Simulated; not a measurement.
# TbPd2B2, PBE: a self-consistent calculation at fixed positions

Program: an electronic-structure code (development build), plane waves with its own PAW datasets. The cell is a known structure type with other elements put in, then strained and with its atoms displaced. It was generated, and needn't be a real material.

## Input

Lengths are in Å, energies in eV and positions fractional. Keys for the starting density, mixing and convergence are left out.

```yaml
crystal:
  lattice:
    - [0.032563, 3.72307, -0.03413]
    - [3.677903, 0.032563, -0.059525]
    - [1.927753, 1.919397, -4.383824]
  atoms:
    - { symbol: Tb, position: [0.019401, 0.004604, 0.961128] }
    - { symbol: Pd, position: [0.748097, 0.231516, 0.490926] }
    - { symbol: Pd, position: [0.281126, 0.75624, 0.45839] }
    - { symbol: B, position: [0.382414, 0.403558, 0.208662] }
    - { symbol: B, position: [0.603186, 0.599552, 0.795317] }
kpoints:
  mp_grid: { grid: [5, 5, 4], shift: [0.5, 0.0, 0.0] }
magnetization:
  spin_polarized: false
scf:
  occupations: { method: fermi_dirac }
  lower_state_search: "off"
hamiltonian:
  pseudopotentials: { kind: paw }
  xc: pbe
basis:
  ecutwfc: 420
```

## Result

- Free energy: -24197.2157 eV per cell, -4839.4431 eV per atom (its zero depends on the PAW datasets)
- Energy extrapolated to zero smearing: -24196.8334 eV per cell
- Valence electrons: 61
- k-points at the start of the run: 51
- Spin: not polarised

Electrons near each atom are the smooth valence density's integral over a sphere (radii in Å: Tb 1.40, Pd 1.40, B 1.15). The spheres may overlap, only waves up to 11 Å⁻¹ are summed, and the values aren't ionic charges.

| Atom | Electrons |
|---|---|
| Tb 1 | 17.22 |
| Pd 2 | 17.90 |
| Pd 3 | 17.91 |
| B 4 | 3.12 |
| B 5 | 2.93 |

Long-wave Fourier components of the smooth valence density, as its integral over the cell times exp(-iG·r), in electrons:

| h k l | d, Å | Re | Im |
|---|---|---|---|
| 0 0 1 | 4.335 | -12.9 | -1.02 |
| 1 0 1 | 3.443 | 10.0 | 1.48 |
| 0 1 1 | 3.425 | 10.6 | 2.94 |
| 1 0 0 | 3.398 | 7.49 | -1.43 |
| 0 1 0 | 3.345 | 11.9 | -0.25 |
| 1 1 1 | 2.638 | -7.98 | -1.18 |
| 1 -1 0 | 2.593 | -7.89 | 1.84 |
| 0 1 2 | 2.309 | 6.60 | 3.23 |
| 1 0 2 | 2.303 | 10.7 | 3.68 |
| 1 1 2 | 2.291 | 26.1 | 7.64 |
| 1 0 -1 | 2.263 | 12.3 | -4.06 |
| 0 1 -1 | 2.237 | 5.82 | -2.01 |
| 1 -1 -1 | 2.236 | 24.9 | -7.74 |
| 1 1 0 | 2.218 | 25.7 | -2.17 |

This state isn't known to be the ground state.
